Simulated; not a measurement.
# Co2B6V2, a composed functional: a self-consistent calculation at fixed positions

Program: an electronic-structure code (development build), plane waves with its own PAW datasets. The cell is strained, with displaced atoms. It was generated, and needn't be a real material.

## Input

Lengths are in Å, energies in eV and positions fractional. Keys for the starting density, mixing and convergence are left out.

```yaml
crystal:
  lattice:
    - [3.074178, -0.037113, -0.069254]
    - [1.644216, -8.487798, 0.057553]
    - [0.067887, 0.031304, -2.925857]
  atoms:
    - { symbol: Co, position: [0.232215, 0.586061, 0.695997] }
    - { symbol: Co, position: [0.830976, 0.424075, 0.233022] }
    - { symbol: B, position: [0.656258, 0.699865, 0.725514] }
    - { symbol: B, position: [0.315937, 0.303728, 0.277258] }
    - { symbol: V, position: [0.932055, 0.144131, 0.700015] }
    - { symbol: V, position: [0.0569, 0.846509, 0.265891] }
    - { symbol: B, position: [0.326421, 0.348273, 0.757737] }
    - { symbol: B, position: [0.683807, 0.633226, 0.233169] }
    - { symbol: B, position: [0.508437, 0.947764, 0.820428] }
    - { symbol: B, position: [0.478192, 0.056366, 0.222736] }
kpoints:
  mp_grid: { grid: [6, 2, 6], shift: [0.0, 0.5, 0.5] }
magnetization:
  spin_polarized: false
scf:
  occupations: { method: methfessel_paxton, width: 0.1039 }
  lower_state_search: "off"
hamiltonian:
  pseudopotentials: { kind: paw }
  xc: { exchange: { slater: 0.73, pbe: 0.27 }, correlation: lda }
basis:
  ecutwfc: 420
```

## Result

- Free energy: -16852.9639 eV per cell, -1685.2964 eV per atom (its zero depends on the PAW datasets)
- Energy extrapolated to zero smearing: -16852.9633 eV per cell
- Valence electrons: 78
- k-points at the start of the run: 36
- Spin: not polarised

Electrons near each atom are the smooth valence density's integral over a sphere (radii in Å: Co 1.39, B 1.15, V 1.40). The spheres may overlap, only waves up to 11 Å⁻¹ are summed, and the values aren't ionic charges.

| Atom | Electrons |
|---|---|
| Co 1 | 18.20 |
| Co 2 | 18.29 |
| B 3 | 4.12 |
| B 4 | 4.34 |
| V 5 | 12.81 |
| V 6 | 12.78 |
| B 7 | 3.88 |
| B 8 | 4.10 |
| B 9 | 3.51 |
| B 10 | 3.54 |

Long-wave Fourier components of the smooth valence density, as its integral over the cell times exp(-iG·r), in electrons:

| h k l | d, Å | Re | Im |
|---|---|---|---|
| 0 1 0 | 8.466 | -14.0 | 1.09 |
| 0 2 0 | 4.233 | 8.24 | -1.45 |
| 1 1 0 | 3.035 | 13.2 | -0.48 |
| 1 0 0 | 3.008 | 17.7 | -1.21 |
| 0 0 1 | 2.923 | -5.60 | -1.14 |
| 0 3 0 | 2.822 | -10.0 | -0.95 |
| 0 1 -1 | 2.782 | 1.46 | -2.35 |
| 0 1 1 | 2.744 | 0.81 | -0.11 |
| 1 2 0 | 2.727 | -11.0 | 4.58 |
| 1 -1 0 | 2.669 | -10.8 | 2.83 |
| 0 2 -1 | 2.431 | -29.0 | 6.76 |
| 0 2 1 | 2.380 | 29.5 | 4.77 |
| 1 3 0 | 2.304 | 7.09 | -7.40 |
| 1 -2 0 | 2.247 | 9.26 | -2.50 |

This state isn't known to be the ground state.
